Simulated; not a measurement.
# HfRh, a composed functional: a self-consistent calculation at fixed positions

Program: an electronic-structure code (development build), plane waves with its own PAW datasets. The cell is a known structure type with other elements put in, then strained and with its atoms displaced. It was generated, and needn't be a real material.

## Input

Lengths are in Å, energies in eV and positions fractional. Keys for the starting density, mixing and convergence are left out.

```yaml
crystal:
  lattice:
    - [3.198454, -0.009829, -0.027594]
    - [-0.009829, 3.175203, -0.013714]
    - [-0.027594, -0.013714, 3.14814]
  atoms:
    - { symbol: Hf, position: [0.997988, 0.00497, 0.916493] }
    - { symbol: Rh, position: [0.526364, 0.497125, 0.48565] }
kpoints:
  mp_grid: { grid: [4, 4, 4], shift: [0, 0, 0] }
magnetization:
  spin_polarized: false
scf:
  occupations: { method: methfessel_paxton, width: 0.0175 }
hamiltonian:
  pseudopotentials: { kind: paw }
  xc: { exchange: pbesol, correlation: pbesol, exx: { coeff: 0.234 } }
basis:
  ecutwfc: 420
```

## Result

The hybrid ran on the mesh above. Its free energy and density were then corrected to a 6×6×6 mesh, by adding the change that a PBEsol run showed between the two meshes.

- Free energy: -21986.7922 eV per cell, -10993.3961 eV per atom (its zero depends on the PAW datasets)
- Valence electrons: 43
- k-points at the start of the run: 36
- Spin: not polarised

Electrons near each atom are the smooth valence density's integral over a sphere (radii in Å: Hf 1.40, Rh 1.40). The spheres may overlap, only waves up to 11 Å⁻¹ are summed, and the values aren't ionic charges.

| Atom | Electrons |
|---|---|
| Hf 1 | 24.24 |
| Rh 2 | 16.67 |

Long-wave Fourier components of the smooth valence density, as its integral over the cell times exp(-iG·r), in electrons:

| h k l | d, Å | Re | Im |
|---|---|---|---|
| 1 0 0 | 3.198 | 6.92 | 2.12 |
| 0 1 0 | 3.175 | 6.74 | -0.77 |
| 0 0 1 | 3.148 | 4.34 | 8.02 |
| 1 0 -1 | 2.263 | 19.7 | -8.78 |
| 1 -1 0 | 2.260 | 21.6 | -0.84 |
| 1 1 0 | 2.246 | 21.5 | -1.41 |
| 0 1 -1 | 2.245 | 19.5 | -7.80 |
| 0 1 1 | 2.226 | 19.7 | 7.27 |
| 1 0 1 | 2.224 | 19.4 | 6.36 |
| 1 1 -1 | 1.845 | 3.83 | -4.32 |
| 1 -1 -1 | 1.841 | 4.21 | -3.52 |
| 1 -1 1 | 1.831 | 3.53 | 6.37 |
| 1 1 1 | 1.813 | 3.84 | 5.50 |
| 2 0 0 | 1.599 | 12.9 | -1.20 |

This state isn't known to be the ground state.
